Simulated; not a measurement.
# Th4Pd2, r2SCAN: a self-consistent calculation at fixed positions

Program: an electronic-structure code (development build), plane waves with its own PAW datasets. The cell matches entry 1524528 of the Crystallography Open Database, at 1.012 times its volume per atom.

## Input

Lengths are in Å, energies in eV and positions fractional. Keys for the starting density, mixing and convergence are left out.

```yaml
crystal:
  lattice:
    - [-3.67151364, 3.67151364, 2.98319896]
    - [3.67151364, -3.67151364, 2.98319896]
    - [3.67151364, 3.67151364, -2.98319896]
  atoms:
    - { symbol: Th, position: [0.6635, 0.1635, 0.827] }
    - { symbol: Th, position: [0.1635, 0.3365, 0.5] }
    - { symbol: Th, position: [0.3365, 0.8365, 0.173] }
    - { symbol: Th, position: [0.8365, 0.6635, 0.5] }
    - { symbol: Pd, position: [0.25, 0.25, 0.0] }
    - { symbol: Pd, position: [0.75, 0.75, 0.0] }
kpoints:
  mp_grid: { grid: [4, 4, 4], shift: [0.5, 0.5, 0.5] }
magnetization:
  spin_polarized: false
scf:
  occupations: { method: fermi_dirac }
  lower_state_search: "off"
hamiltonian:
  pseudopotentials: { kind: paw }
  xc: r2scan
basis:
  ecutwfc: 500
```

## Result

- Free energy: -66952.8869 eV per cell, -11158.8145 eV per atom (its zero depends on the PAW datasets)
- Energy extrapolated to zero smearing: -66952.7896 eV per cell
- Valence electrons: 84
- k-points at the start of the run: 11
- Spin: not polarised

Electrons near each atom are the smooth valence density's integral over a sphere (radii in Å: Th 1.40, Pd 1.40). The spheres may overlap, only waves up to 11 Å⁻¹ are summed, and the values aren't ionic charges.

| Atom | Electrons |
|---|---|
| Th 1 | 8.56 |
| Th 2 | 8.56 |
| Th 3 | 8.56 |
| Th 4 | 8.56 |
| Pd 5 | 17.42 |
| Pd 6 | 17.42 |

Long-wave Fourier components of the smooth valence density, as its integral over the cell times exp(-iG·r), in electrons:

| h k l | d, Å | Re | Im |
|---|---|---|---|
| 0 0 1 | 5.192 | 22.4 | 0.00 |
| 1 -1 0 | 5.192 | 22.4 | 0.00 |
| 1 -1 1 | 3.671 | 16.8 | 0.00 |
| 1 -1 -1 | 3.671 | 16.8 | 0.00 |
| 1 1 -1 | 2.983 | -8.58 | 0.00 |
| 2 -1 0 | 2.877 | 10.3 | 0.00 |
| 2 -1 -1 | 2.877 | -10.3 | 0.00 |
| 0 1 1 | 2.877 | 10.3 | 0.00 |
| 0 1 -2 | 2.877 | -10.3 | 0.00 |
| 1 0 1 | 2.877 | -10.3 | 0.00 |
| 1 0 -2 | 2.877 | 10.3 | 0.00 |
| 1 -2 0 | 2.877 | -10.3 | 0.00 |
| 1 -2 1 | 2.877 | 10.3 | 0.00 |
| 0 0 2 | 2.596 | 22.8 | 0.00 |

This state isn't known to be the ground state.
